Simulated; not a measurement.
# Tl2GaSi2, a composed functional: a self-consistent calculation at fixed positions

Program: an electronic-structure code (development build), plane waves with its own PAW datasets. The cell is a known structure type with other elements put in, at an estimated volume. It was generated, and needn't be a real material.

## Input

Lengths are in Å, energies in eV and positions fractional. Keys for the starting density, mixing and convergence are left out.

```yaml
crystal:
  lattice:
    - [0.0, 4.479239, 0.0]
    - [4.479239, 0.0, 0.0]
    - [2.23962, 2.23962, -5.388689]
  atoms:
    - { symbol: Tl, position: [0.75, 0.25, 0.5] }
    - { symbol: Tl, position: [0.25, 0.75, 0.5] }
    - { symbol: Ga, position: [0.0, 0.0, 0.0] }
    - { symbol: Si, position: [0.3881, 0.3881, 0.2238] }
    - { symbol: Si, position: [0.6119, 0.6119, 0.7762] }
kpoints:
  mp_grid: { grid: [4, 4, 4], shift: [0.0, 0.0, 0.0] }
magnetization:
  spin_polarized: false
scf:
  occupations: { method: fermi_dirac }
  lower_state_search: "off"
hamiltonian:
  pseudopotentials: { kind: paw }
  xc: { exchange: pbe, correlation: lda }
basis:
  ecutwfc: 420
```

## Result

- Free energy: -28193.7150 eV per cell, -5638.7430 eV per atom (its zero depends on the PAW datasets)
- Energy extrapolated to zero smearing: -28193.6740 eV per cell
- Valence electrons: 47
- k-points at the start of the run: 13
- Spin: not polarised

Electrons near each atom are the smooth valence density's integral over a sphere (radii in Å: Tl 1.40, Ga 1.40, Si 1.40). The spheres may overlap, only waves up to 11 Å⁻¹ are summed, and the values aren't ionic charges.

| Atom | Electrons |
|---|---|
| Tl 1 | 11.52 |
| Tl 2 | 11.52 |
| Ga 3 | 11.65 |
| Si 4 | 3.34 |
| Si 5 | 3.34 |

Long-wave Fourier components of the smooth valence density, as its integral over the cell times exp(-iG·r), in electrons:

| h k l | d, Å | Re | Im |
|---|---|---|---|
| 0 0 1 | 5.389 | -8.63 | 0.00 |
| 0 1 0 | 4.136 | 7.27 | 0.00 |
| 1 0 0 | 4.136 | 7.27 | 0.00 |
| 0 1 1 | 4.136 | 7.27 | 0.00 |
| 1 0 1 | 4.136 | 7.27 | 0.00 |
| 1 1 1 | 3.167 | -2.87 | 0.00 |
| 1 -1 0 | 3.167 | -2.87 | 0.00 |
| 0 1 -1 | 2.803 | 9.69 | 0.00 |
| 1 0 -1 | 2.803 | 9.69 | 0.00 |
| 0 1 2 | 2.803 | 9.69 | 0.00 |
| 1 0 2 | 2.803 | 9.69 | 0.00 |
| 1 1 0 | 2.731 | 21.3 | 0.00 |
| 1 1 2 | 2.731 | 21.3 | 0.00 |
| 1 -1 1 | 2.731 | 21.3 | 0.00 |

This state isn't known to be the ground state.
